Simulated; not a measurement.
# ZrB4, r2SCAN: a self-consistent calculation at fixed positions

Program: an electronic-structure code (development build), plane waves with its own PAW datasets. The cell is a crystal's, with a point defect. It was generated, and needn't be a real material.

## Input

Lengths are in Å, energies in eV and positions fractional. Keys for the starting density, mixing and convergence are left out.

```yaml
crystal:
  lattice:
    - [1.586033, 2.664084, -3.450728]
    - [-1.544582, 2.656929, 0.013036]
    - [1.607369, 2.709956, 3.495944]
  atoms:
    - { symbol: Zr, position: [0.009589, 0.014365, 0.985321] }
    - { symbol: B, position: [0.419377, 0.319556, 0.90781] }
    - { symbol: B, position: [0.917417, 0.329974, 0.426327] }
    - { symbol: B, position: [0.095383, 0.670817, 0.577264] }
    - { symbol: B, position: [0.591714, 0.662829, 0.075381] }
kpoints:
  mp_grid: { grid: [4, 7, 4], shift: [0.5, 0.0, 0.0] }
magnetization:
  spin_polarized: false
scf:
  occupations: { method: fermi_dirac }
  lower_state_search: "off"
hamiltonian:
  pseudopotentials: { kind: paw }
  xc: r2scan
basis:
  ecutwfc: 500
```

## Result

- Free energy: -4821.3751 eV per cell, -964.2750 eV per atom (its zero depends on the PAW datasets)
- Energy extrapolated to zero smearing: -4821.3474 eV per cell
- Valence electrons: 24
- k-points at the start of the run: 56
- Spin: not polarised

Electrons near each atom are the smooth valence density's integral over a sphere (radii in Å: Zr 1.40, B 1.15). The spheres may overlap, only waves up to 11 Å⁻¹ are summed, and the values aren't ionic charges.

| Atom | Electrons |
|---|---|
| Zr 1 | 10.27 |
| B 2 | 3.12 |
| B 3 | 3.05 |
| B 4 | 3.12 |
| B 5 | 3.06 |

Long-wave Fourier components of the smooth valence density, as its integral over the cell times exp(-iG·r), in electrons:

| h k l | d, Å | Re | Im |
|---|---|---|---|
| 0 0 1 | 4.318 | 8.03 | 1.01 |
| 1 0 0 | 4.269 | 8.05 | -0.51 |
| 1 0 -1 | 3.473 | 0.03 | -0.68 |
| 0 1 1 | 2.819 | 5.56 | -0.01 |
| 1 1 0 | 2.802 | 5.29 | -0.81 |
| 1 0 1 | 2.731 | 2.84 | 0.24 |
| 0 1 0 | 2.685 | 3.04 | -0.52 |
| 1 1 1 | 2.671 | 2.79 | -0.34 |
| 0 0 2 | 2.159 | 5.18 | 0.73 |
| 1 0 -2 | 2.141 | 3.33 | -0.69 |
| 2 0 0 | 2.134 | 4.86 | -0.52 |
| 0 1 2 | 2.131 | 4.78 | 0.43 |
| 1 -1 -1 | 2.126 | 4.84 | -0.34 |
| 1 1 -1 | 2.123 | 4.50 | -0.88 |

This state isn't known to be the ground state.
